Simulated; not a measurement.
# Ga3Si6, PBE: a self-consistent calculation at fixed positions

Program: an electronic-structure code (development build), plane waves with its own PAW datasets. The cell is a known structure type with other elements put in, at an estimated volume. It was generated, and needn't be a real material.

## Input

Lengths are in Å, energies in eV and positions fractional. Keys for the starting density, mixing and convergence are left out.

```yaml
crystal:
  lattice:
    - [2.410372, 4.174886, 0.0]
    - [-2.410372, 4.174886, 0.0]
    - [0.0, 0.0, 6.624377]
  atoms:
    - { symbol: Ga, position: [0.5, 0.5, 0.5] }
    - { symbol: Ga, position: [0.5, 0.0, 0.83333] }
    - { symbol: Ga, position: [0.0, 0.5, 0.16667] }
    - { symbol: Si, position: [0.15926, 0.15926, 0.5] }
    - { symbol: Si, position: [0.84074, 0.31852, 0.83333] }
    - { symbol: Si, position: [0.68148, 0.15926, 0.16667] }
    - { symbol: Si, position: [0.84074, 0.84074, 0.5] }
    - { symbol: Si, position: [0.15926, 0.68148, 0.83333] }
    - { symbol: Si, position: [0.31852, 0.84074, 0.16667] }
kpoints:
  mp_grid: { grid: [4, 4, 3], shift: [0.0, 0.0, 0.0] }
magnetization:
  spin_polarized: false
scf:
  occupations: { method: fermi_dirac }
  lower_state_search: "off"
hamiltonian:
  pseudopotentials: { kind: paw }
  xc: pbe
basis:
  ecutwfc: 420
```

## Result

- Free energy: -15159.6240 eV per cell, -1684.4027 eV per atom (its zero depends on the PAW datasets)
- Energy extrapolated to zero smearing: -15159.5606 eV per cell
- Valence electrons: 63
- k-points at the start of the run: 8
- Spin: not polarised

Electrons near each atom are the smooth valence density's integral over a sphere (radii in Å: Ga 1.40, Si 1.40). The spheres may overlap, only waves up to 11 Å⁻¹ are summed, and the values aren't ionic charges.

| Atom | Electrons |
|---|---|
| Ga 1 | 12.26 |
| Ga 2 | 12.26 |
| Ga 3 | 12.26 |
| Si 4 | 3.39 |
| Si 5 | 3.39 |
| Si 6 | 3.39 |
| Si 7 | 3.39 |
| Si 8 | 3.39 |
| Si 9 | 3.39 |

Long-wave Fourier components of the smooth valence density, as its integral over the cell times exp(-iG·r), in electrons:

| h k l | d, Å | Re | Im |
|---|---|---|---|
| 0 1 0 | 4.175 | -7.82 | 0.00 |
| 1 0 0 | 4.175 | -7.82 | 0.00 |
| 1 1 0 | 4.175 | -7.82 | 0.00 |
| 0 1 1 | 3.532 | 8.34 | 14.4 |
| 0 1 -1 | 3.532 | 8.34 | -14.4 |
| 1 0 1 | 3.532 | 8.34 | -14.4 |
| 1 0 -1 | 3.532 | 8.34 | 14.4 |
| 1 1 1 | 3.532 | -16.7 | 0.00 |
| 1 1 -1 | 3.532 | -16.7 | 0.00 |
| 0 1 2 | 2.595 | -7.75 | 13.4 |
| 0 1 -2 | 2.595 | -7.75 | -13.4 |
| 1 0 2 | 2.595 | -7.75 | -13.4 |
| 1 0 -2 | 2.595 | -7.75 | 13.4 |
| 1 1 2 | 2.595 | 15.5 | 0.00 |

This state isn't known to be the ground state.
